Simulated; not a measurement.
# Ag4Si4, r2SCAN: a self-consistent calculation at fixed positions

Program: an electronic-structure code (development build), plane waves with its own PAW datasets. The cell is a known structure type with other elements put in, at an estimated volume, with no exact symmetry. It was generated, and needn't be a real material.

## Input

Lengths are in Å, energies in eV and positions fractional. Keys for the starting density, mixing and convergence are left out.

```yaml
crystal:
  lattice:
    - [4.8889921, -0.0017653, 0.1392663]
    - [-0.0017653, 4.94496312, 0.09218943]
    - [0.1392663, 0.09218943, 5.02638365]
  atoms:
    - { symbol: Ag, position: [0.160935, 0.166775, 0.09712] }
    - { symbol: Ag, position: [0.361706, 0.833503, 0.603676] }
    - { symbol: Ag, position: [0.582411, 0.336767, 0.845505] }
    - { symbol: Ag, position: [0.804925, 0.630436, 0.317551] }
    - { symbol: Si, position: [0.822767, 0.911034, 0.86091] }
    - { symbol: Si, position: [0.681549, 0.222423, 0.32749] }
    - { symbol: Si, position: [0.321091, 0.651988, 0.163384] }
    - { symbol: Si, position: [0.171607, 0.305776, 0.61768] }
kpoints:
  mp_grid: { grid: [4, 4, 4], shift: [0.5, 0.0, 0.5] }
magnetization:
  spin_polarized: false
scf:
  occupations: { method: fermi_dirac }
  lower_state_search: "off"
hamiltonian:
  pseudopotentials: { kind: paw }
  xc: r2scan
basis:
  ecutwfc: 500
```

## Result

- Free energy: -32964.9694 eV per cell, -4120.6212 eV per atom (its zero depends on the PAW datasets)
- Energy extrapolated to zero smearing: -32964.9256 eV per cell
- Valence electrons: 92
- k-points at the start of the run: 32
- Spin: not polarised

Electrons near each atom are the smooth valence density's integral over a sphere (radii in Å: Ag 1.40, Si 1.40). The spheres may overlap, only waves up to 11 Å⁻¹ are summed, and the values aren't ionic charges.

| Atom | Electrons |
|---|---|
| Ag 1 | 18.51 |
| Ag 2 | 18.34 |
| Ag 3 | 18.55 |
| Ag 4 | 18.53 |
| Si 5 | 3.37 |
| Si 6 | 3.78 |
| Si 7 | 3.50 |
| Si 8 | 3.48 |

Long-wave Fourier components of the smooth valence density, as its integral over the cell times exp(-iG·r), in electrons:

| h k l | d, Å | Re | Im |
|---|---|---|---|
| 0 0 1 | 5.018 | 2.75 | -1.61 |
| 0 1 0 | 4.942 | -2.98 | -3.44 |
| 1 0 0 | 4.883 | -10.2 | -2.77 |
| 1 0 1 | 3.602 | 10.3 | -24.2 |
| 0 1 1 | 3.588 | 5.67 | -23.4 |
| 1 -1 0 | 3.478 | 6.98 | -20.3 |
| 1 1 0 | 3.470 | -1.34 | -21.6 |
| 0 1 -1 | 3.458 | -4.30 | -31.4 |
| 1 0 -1 | 3.405 | -1.52 | 19.3 |
| 1 1 1 | 2.946 | -5.32 | 29.3 |
| 1 -1 1 | 2.877 | 16.5 | -20.3 |
| 1 -1 -1 | 2.840 | 18.8 | 13.4 |
| 1 1 -1 | 2.770 | 11.5 | -16.2 |
| 0 0 2 | 2.509 | -5.02 | -2.44 |

This state isn't known to be the ground state.
